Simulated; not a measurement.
# Pr4Pb2Ti4, PBE: a self-consistent calculation at fixed positions

Program: an electronic-structure code (development build), plane waves with its own PAW datasets. The cell is a known structure type with other elements put in, at an estimated volume. It was generated, and needn't be a real material.

## Input

Lengths are in Å, energies in eV and positions fractional. Keys for the starting density, mixing and convergence are left out.

```yaml
crystal:
  lattice:
    - [7.81395658, 0.0, 0.0]
    - [0.0, 7.81395658, 0.0]
    - [0.0, 0.0, 3.68711469]
  atoms:
    - { symbol: Pr, position: [0.1726, 0.6726, 0.5], spin: 2.0 }
    - { symbol: Pr, position: [0.3274, 0.1726, 0.5], spin: -2.0 }
    - { symbol: Pr, position: [0.8274, 0.3274, 0.5], spin: 2.0 }
    - { symbol: Pr, position: [0.6726, 0.8274, 0.5], spin: -2.0 }
    - { symbol: Pb, position: [0.0, 0.0, 0.0] }
    - { symbol: Pb, position: [0.5, 0.5, 0.0] }
    - { symbol: Ti, position: [0.3741, 0.8741, 0.0], spin: 1.0 }
    - { symbol: Ti, position: [0.1259, 0.3741, 0.0], spin: -1.0 }
    - { symbol: Ti, position: [0.6259, 0.1259, 0.0], spin: 1.0 }
    - { symbol: Ti, position: [0.8741, 0.6259, 0.0], spin: -1.0 }
kpoints:
  mp_grid: { grid: [3, 3, 5], shift: [0.0, 0.0, 0.0] }
magnetization:
  spin_polarized: true
scf:
  occupations: { method: fermi_dirac }
hamiltonian:
  pseudopotentials: { kind: paw }
  xc: pbe
basis:
  ecutwfc: 420
```

## Result

- Free energy: -61548.9953 eV per cell, -6154.8995 eV per atom (its zero depends on the PAW datasets)
- Energy extrapolated to zero smearing: -61548.4896 eV per cell
- Valence electrons: 128
- k-points at the start of the run: 23 (the crystal's symmetry wasn't imposed)
- Spin: collinear
- Total spin moment of the cell: about 0.0 μB

Electrons near each atom are the smooth valence density's integral over a sphere (radii in Å: Pr 1.40, Pb 1.40, Ti 1.40). The spheres may overlap, only waves up to 11 Å⁻¹ are summed, and the values aren't ionic charges. The spin moments are the program's own, from other spheres that don't overlap.

| Atom | Electrons | Spin moment, μB |
|---|---|---|
| Pr 1 | 10.70 | 1.97 |
| Pr 2 | 10.70 | -1.97 |
| Pr 3 | 10.70 | 1.97 |
| Pr 4 | 10.70 | -1.97 |
| Pb 5 | 12.19 | 0.00 |
| Pb 6 | 12.19 | 0.00 |
| Ti 7 | 11.00 | -0.04 |
| Ti 8 | 11.00 | 0.04 |
| Ti 9 | 11.00 | -0.04 |
| Ti 10 | 11.00 | 0.04 |

Long-wave Fourier components of the smooth valence density, as its integral over the cell times exp(-iG·r), in electrons:

| h k l | d, Å | Re | Im |
|---|---|---|---|
| 1 1 0 | 5.525 | -6.08 | 0.00 |
| 1 -1 0 | 5.525 | -6.08 | 0.00 |
| 0 2 0 | 3.907 | 1.37 | 0.00 |
| 2 0 0 | 3.907 | 1.37 | 0.00 |
| 0 0 1 | 3.687 | 22.9 | 0.00 |
| 1 2 0 | 3.494 | 3.24 | 0.00 |
| 1 -2 0 | 3.494 | -3.24 | 0.00 |
| 2 1 0 | 3.494 | -3.24 | 0.00 |
| 2 -1 0 | 3.494 | 3.24 | 0.00 |
| 1 1 1 | 3.067 | 5.71 | 0.00 |
| 1 1 -1 | 3.067 | 5.71 | 0.00 |
| 1 -1 1 | 3.067 | 5.71 | 0.00 |
| 1 -1 -1 | 3.067 | 5.71 | 0.00 |
| 2 2 0 | 2.763 | 20.2 | 0.00 |

A later search on this cell and these settings reached a state 1.8 meV per atom lower, so the state above isn't the ground state. An open f shell has many self-consistent states, and a run often ends in a higher one.
